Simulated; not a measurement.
# F11K2Nb2, a composed functional: a self-consistent calculation at fixed positions

Program: an electronic-structure code (development build), plane waves with its own PAW datasets. The cell is a crystal's, with a point defect. It was generated, and needn't be a real material.

## Input

Lengths are in Å, energies in eV and positions fractional. Keys for the starting density, mixing and convergence are left out.

```yaml
crystal:
  lattice:
    - [5.048792, 0.075491, -0.076879]
    - [0.075491, 5.217179, 0.122621]
    - [-0.149158, 0.237904, 9.970654]
  atoms:
    - { symbol: F, position: [0.316894, 0.171767, 0.08284] }
    - { symbol: F, position: [0.755419, 0.89287, 0.106256] }
    - { symbol: F, position: [0.858754, 0.290234, 0.89489] }
    - { symbol: F, position: [0.67282, 0.147722, 0.603943] }
    - { symbol: F, position: [0.856134, 0.674028, 0.396433] }
    - { symbol: F, position: [0.287883, 0.920564, 0.612128] }
    - { symbol: F, position: [0.134727, 0.300602, 0.405606] }
    - { symbol: F, position: [0.322964, 0.708611, 0.251467] }
    - { symbol: F, position: [0.746785, 0.673598, 0.748307] }
    - { symbol: F, position: [0.70475, 0.265078, 0.255651] }
    - { symbol: F, position: [0.273374, 0.275607, 0.726372] }
    - { symbol: K, position: [0.506029, 0.487042, 0.020291] }
    - { symbol: K, position: [0.467781, 0.481587, 0.501395] }
    - { symbol: Nb, position: [0.038739, 0.014434, 0.225441] }
    - { symbol: Nb, position: [0.951114, 0.037079, 0.770176] }
kpoints:
  mp_grid: { grid: [4, 4, 2], shift: [0.5, 0.0, 0.0] }
magnetization:
  spin_polarized: false
scf:
  occupations: { method: cold, width: 0.2425 }
  lower_state_search: "off"
hamiltonian:
  pseudopotentials: { kind: paw }
  xc: { exchange: { rpw86: 0.7, slater: 0.3 }, correlation: pbe }
basis:
  ecutwfc: 420
```

## Result

- Free energy: -20999.4190 eV per cell, -1399.9613 eV per atom (its zero depends on the PAW datasets)
- Energy extrapolated to zero smearing: -20999.3604 eV per cell
- Valence electrons: 121
- k-points at the start of the run: 16
- Spin: not polarised

Electrons near each atom are the smooth valence density's integral over a sphere (radii in Å: F 0.96, K 1.40, Nb 1.40). The spheres may overlap, only waves up to 11 Å⁻¹ are summed, and the values aren't ionic charges.

| Atom | Electrons |
|---|---|
| F 1 | 6.68 |
| F 2 | 6.66 |
| F 3 | 6.69 |
| F 4 | 6.58 |
| F 5 | 6.53 |
| F 6 | 6.55 |
| F 7 | 6.57 |
| F 8 | 6.60 |
| F 9 | 6.58 |
| F 10 | 6.60 |
| F 11 | 6.61 |
| K 12 | 8.06 |
| K 13 | 8.02 |
| Nb 14 | 10.83 |
| Nb 15 | 10.95 |

Long-wave Fourier components of the smooth valence density, as its integral over the cell times exp(-iG·r), in electrons:

| h k l | d, Å | Re | Im |
|---|---|---|---|
| 0 0 1 | 9.959 | -3.66 | -3.89 |
| 0 1 0 | 5.211 | 9.57 | -15.8 |
| 1 0 0 | 5.045 | 4.07 | 5.22 |
| 0 0 2 | 4.979 | -16.8 | -9.89 |
| 0 1 1 | 4.711 | 11.0 | -1.42 |
| 1 0 -1 | 4.559 | 5.88 | 6.08 |
| 0 1 -1 | 4.529 | -1.51 | -5.82 |
| 1 0 1 | 4.445 | -5.00 | 6.69 |
| 0 1 2 | 3.690 | -16.2 | -23.2 |
| 1 1 0 | 3.681 | 14.2 | -3.07 |
| 1 0 -2 | 3.601 | -11.6 | -20.4 |
| 1 -1 0 | 3.571 | 24.8 | 0.40 |
| 0 1 -2 | 3.517 | -19.2 | 16.9 |
| 1 0 2 | 3.490 | -26.0 | 15.5 |

This state isn't known to be the ground state.
